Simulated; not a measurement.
# Ba2Zn2F8LiMg2Ga, r2SCAN: a self-consistent calculation at fixed positions

Program: an electronic-structure code (development build), plane waves with its own PAW datasets. The cell is a stack of two films. It was generated, and needn't be a real material.

## Input

Lengths are in Å, energies in eV and positions fractional. Keys for the starting density, mixing and convergence are left out.

```yaml
crystal:
  lattice:
    - [4.438114, 0.032558, 0.066437]
    - [-0.045713, -6.203884, 0.039142]
    - [0.143215, -0.060096, 9.689135]
  atoms:
    - { symbol: Ba, position: [0.262704, 0.049004, 0.121688] }
    - { symbol: Ba, position: [0.751859, 0.546745, 0.412062] }
    - { symbol: Zn, position: [0.759899, 0.47846, 0.049261] }
    - { symbol: Zn, position: [0.269461, 0.998107, 0.48678] }
    - { symbol: F, position: [0.746401, 0.285522, 0.194178] }
    - { symbol: F, position: [0.255108, 0.805298, 0.331795] }
    - { symbol: F, position: [0.75784, 0.775523, 0.152437] }
    - { symbol: F, position: [0.273231, 0.255172, 0.375214] }
    - { symbol: F, position: [0.265227, 0.172719, 0.641037] }
    - { symbol: F, position: [0.260804, 0.660493, 0.569999] }
    - { symbol: F, position: [0.254792, 0.47776, 0.027454] }
    - { symbol: F, position: [0.758623, 0.987554, 0.50303] }
    - { symbol: Li, position: [0.36258, 0.039406, 0.848399] }
    - { symbol: Mg, position: [0.862527, 0.793131, 0.854872] }
    - { symbol: Mg, position: [0.849387, 0.301191, 0.845525] }
    - { symbol: Ga, position: [0.342746, 0.540295, 0.841096] }
kpoints:
  mp_grid: { grid: [4, 3, 2], shift: [0.0, 0.0, 0.5] }
magnetization:
  spin_polarized: false
scf:
  occupations: { method: fermi_dirac, width: 0.0237 }
  lower_state_search: "off"
hamiltonian:
  pseudopotentials: { kind: paw }
  xc: r2scan
basis:
  ecutwfc: 500
```

## Result

- Free energy: -32918.2947 eV per cell, -2057.3934 eV per atom (its zero depends on the PAW datasets)
- Energy extrapolated to zero smearing: -32918.2941 eV per cell
- Valence electrons: 136
- k-points at the start of the run: 12
- Spin: not polarised

Electrons near each atom are the smooth valence density's integral over a sphere (radii in Å: Ba 1.40, Zn 1.40, F 0.96, Li 1.40, Mg 1.40, Ga 1.40). The spheres may overlap, only waves up to 11 Å⁻¹ are summed, and the values aren't ionic charges.

| Atom | Electrons |
|---|---|
| Ba 1 | 7.36 |
| Ba 2 | 7.28 |
| Zn 3 | 11.72 |
| Zn 4 | 11.77 |
| F 5 | 6.77 |
| F 6 | 6.76 |
| F 7 | 6.71 |
| F 8 | 6.75 |
| F 9 | 6.73 |
| F 10 | 6.70 |
| F 11 | 6.79 |
| F 12 | 6.70 |
| Li 13 | 2.83 |
| Mg 14 | 8.95 |
| Mg 15 | 9.10 |
| Ga 16 | 12.31 |

Long-wave Fourier components of the smooth valence density, as its integral over the cell times exp(-iG·r), in electrons:

| h k l | d, Å | Re | Im |
|---|---|---|---|
| 0 0 1 | 9.685 | 5.15 | -2.67 |
| 0 1 0 | 6.203 | -7.90 | 0.07 |
| 0 1 1 | 5.254 | -27.9 | -8.25 |
| 0 1 -1 | 5.193 | -26.8 | 3.22 |
| 0 0 2 | 4.843 | 15.9 | 11.7 |
| 1 0 0 | 4.436 | -0.15 | -10.4 |
| 1 0 1 | 4.080 | 11.7 | 24.8 |
| 1 0 -1 | 3.988 | -2.89 | 20.4 |
| 0 1 2 | 3.841 | -3.29 | -3.24 |
| 0 1 -2 | 3.794 | 5.23 | 9.35 |
| 1 -1 0 | 3.634 | 3.59 | -11.5 |
| 1 1 0 | 3.583 | 1.17 | -9.63 |
| 1 -1 1 | 3.422 | -13.2 | 7.66 |
| 1 1 1 | 3.396 | -9.61 | 6.70 |

This state isn't known to be the ground state.
